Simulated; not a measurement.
# In2Ge4La4, r2SCAN: a self-consistent calculation at fixed positions

Program: an electronic-structure code (development build), plane waves with its own PAW datasets. The cell is a known structure type with other elements put in, then strained and with its atoms displaced. It was generated, and needn't be a real material.

## Input

Lengths are in Å, energies in eV and positions fractional. Keys for the starting density, mixing and convergence are left out.

```yaml
crystal:
  lattice:
    - [7.599503, -0.060947, 0.047638]
    - [-0.060947, 7.740593, 0.038724]
    - [0.027493, 0.022349, 4.336277]
  atoms:
    - { symbol: In, position: [0.009262, 0.001808, 0.953775] }
    - { symbol: In, position: [0.480621, 0.490658, 0.021333] }
    - { symbol: Ge, position: [0.359686, 0.889904, 0.993217] }
    - { symbol: Ge, position: [0.106955, 0.3864, 0.963717] }
    - { symbol: Ge, position: [0.616141, 0.126149, 0.991899] }
    - { symbol: Ge, position: [0.872051, 0.608812, 0.993311] }
    - { symbol: La, position: [0.149482, 0.666224, 0.463035] }
    - { symbol: La, position: [0.313222, 0.156975, 0.505442] }
    - { symbol: La, position: [0.846353, 0.361059, 0.516573] }
    - { symbol: La, position: [0.681419, 0.848439, 0.500756] }
kpoints:
  mp_grid: { grid: [3, 3, 4], shift: [0.0, 0.0, 0.5] }
magnetization:
  spin_polarized: false
scf:
  occupations: { method: fermi_dirac }
  lower_state_search: "off"
hamiltonian:
  pseudopotentials: { kind: paw }
  xc: r2scan
basis:
  ecutwfc: 500
```

## Result

- Free energy: -53501.1136 eV per cell, -5350.1114 eV per atom (its zero depends on the PAW datasets)
- Energy extrapolated to zero smearing: -53501.0262 eV per cell
- Valence electrons: 126
- k-points at the start of the run: 18
- Spin: not polarised

Electrons near each atom are the smooth valence density's integral over a sphere (radii in Å: In 1.40, Ge 1.40, La 1.40). The spheres may overlap, only waves up to 11 Å⁻¹ are summed, and the values aren't ionic charges.

| Atom | Electrons |
|---|---|
| In 1 | 11.50 |
| In 2 | 11.41 |
| Ge 3 | 13.07 |
| Ge 4 | 13.23 |
| Ge 5 | 13.01 |
| Ge 6 | 13.22 |
| La 7 | 8.31 |
| La 8 | 8.27 |
| La 9 | 8.34 |
| La 10 | 8.22 |

Long-wave Fourier components of the smooth valence density, as its integral over the cell times exp(-iG·r), in electrons:

| h k l | d, Å | Re | Im |
|---|---|---|---|
| 0 1 0 | 7.739 | -0.89 | -1.39 |
| 1 0 0 | 7.598 | 4.58 | -2.21 |
| 1 -1 0 | 5.466 | -13.6 | -4.39 |
| 1 1 0 | 5.379 | -13.9 | -1.20 |
| 0 0 1 | 4.336 | 39.1 | 5.11 |
| 0 2 0 | 3.870 | 16.2 | 1.58 |
| 0 1 1 | 3.799 | 2.39 | 0.91 |
| 2 0 0 | 3.799 | 7.81 | 1.02 |
| 1 0 1 | 3.787 | -1.48 | 3.26 |
| 0 1 -1 | 3.766 | -3.81 | -4.52 |
| 1 0 -1 | 3.745 | -1.10 | -6.38 |
| 1 -2 0 | 3.471 | -12.0 | -2.10 |
| 2 -1 0 | 3.432 | 9.91 | 0.52 |
| 1 2 0 | 3.426 | 14.4 | 0.22 |

This state isn't known to be the ground state.
